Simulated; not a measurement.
# Fe2Cs2Se4, LDA: a self-consistent calculation at fixed positions

Program: an electronic-structure code (development build), plane waves with its own PAW datasets. The cell is a known structure type with other elements put in, then strained and with its atoms displaced. It was generated, and needn't be a real material.

## Input

Lengths are in Å, energies in eV and positions fractional. Keys for the starting density, mixing and convergence are left out.

```yaml
crystal:
  lattice:
    - [3.935205, 6.000842, -0.349928]
    - [3.853652, -5.950603, 0.020049]
    - [2.423398, 0.173013, -5.157606]
  atoms:
    - { symbol: Fe, position: [0.989583, 0.006347, 0.73559] }
    - { symbol: Fe, position: [0.990913, 0.01857, 0.249298] }
    - { symbol: Cs, position: [0.341289, 0.645612, 0.773371] }
    - { symbol: Cs, position: [0.662832, 0.351033, 0.247423] }
    - { symbol: Se, position: [0.309828, 0.089586, 0.900186] }
    - { symbol: Se, position: [0.930105, 0.720586, 0.591339] }
    - { symbol: Se, position: [0.703598, 0.892103, 0.096377] }
    - { symbol: Se, position: [0.080113, 0.312973, 0.402524] }
kpoints:
  mp_grid: { grid: [3, 3, 4], shift: [0.5, 0.0, 0.5] }
magnetization:
  spin_polarized: false
scf:
  occupations: { method: fermi_dirac }
  lower_state_search: "off"
hamiltonian:
  pseudopotentials: { kind: paw }
  xc: lda
basis:
  ecutwfc: 420
```

## Result

- Free energy: -41386.9547 eV per cell, -5173.3693 eV per atom (its zero depends on the PAW datasets)
- Energy extrapolated to zero smearing: -41386.7994 eV per cell
- Valence electrons: 114
- k-points at the start of the run: 18
- Spin: not polarised

Electrons near each atom are the smooth valence density's integral over a sphere (radii in Å: Fe 1.40, Cs 1.40, Se 1.40). The spheres may overlap, only waves up to 11 Å⁻¹ are summed, and the values aren't ionic charges.

| Atom | Electrons |
|---|---|
| Fe 1 | 16.05 |
| Fe 2 | 15.82 |
| Cs 3 | 6.70 |
| Cs 4 | 6.69 |
| Se 5 | 14.97 |
| Se 6 | 15.06 |
| Se 7 | 15.18 |
| Se 8 | 15.09 |

Long-wave Fourier components of the smooth valence density, as its integral over the cell times exp(-iG·r), in electrons:

| h k l | d, Å | Re | Im |
|---|---|---|---|
| 0 1 0 | 6.020 | 36.2 | -0.17 |
| 1 -1 0 | 5.967 | 37.3 | 3.68 |
| 1 0 0 | 5.939 | 38.1 | 1.40 |
| 1 0 1 | 5.061 | -11.7 | -0.83 |
| 0 0 1 | 5.043 | -0.61 | -0.28 |
| 0 1 1 | 4.858 | 7.29 | 3.16 |
| 1 -1 1 | 3.974 | 20.8 | -0.08 |
| 1 1 1 | 3.781 | -6.33 | -0.76 |
| 1 -1 -1 | 3.740 | -19.3 | 0.04 |
| 1 -2 0 | 3.471 | 26.4 | -2.06 |
| 1 1 0 | 3.454 | -3.27 | 1.52 |
| 2 -1 0 | 3.424 | 22.2 | 8.57 |
| 0 1 -1 | 3.307 | 30.5 | -1.46 |
| 2 -1 1 | 3.299 | -19.0 | 2.16 |

This state isn't known to be the ground state.
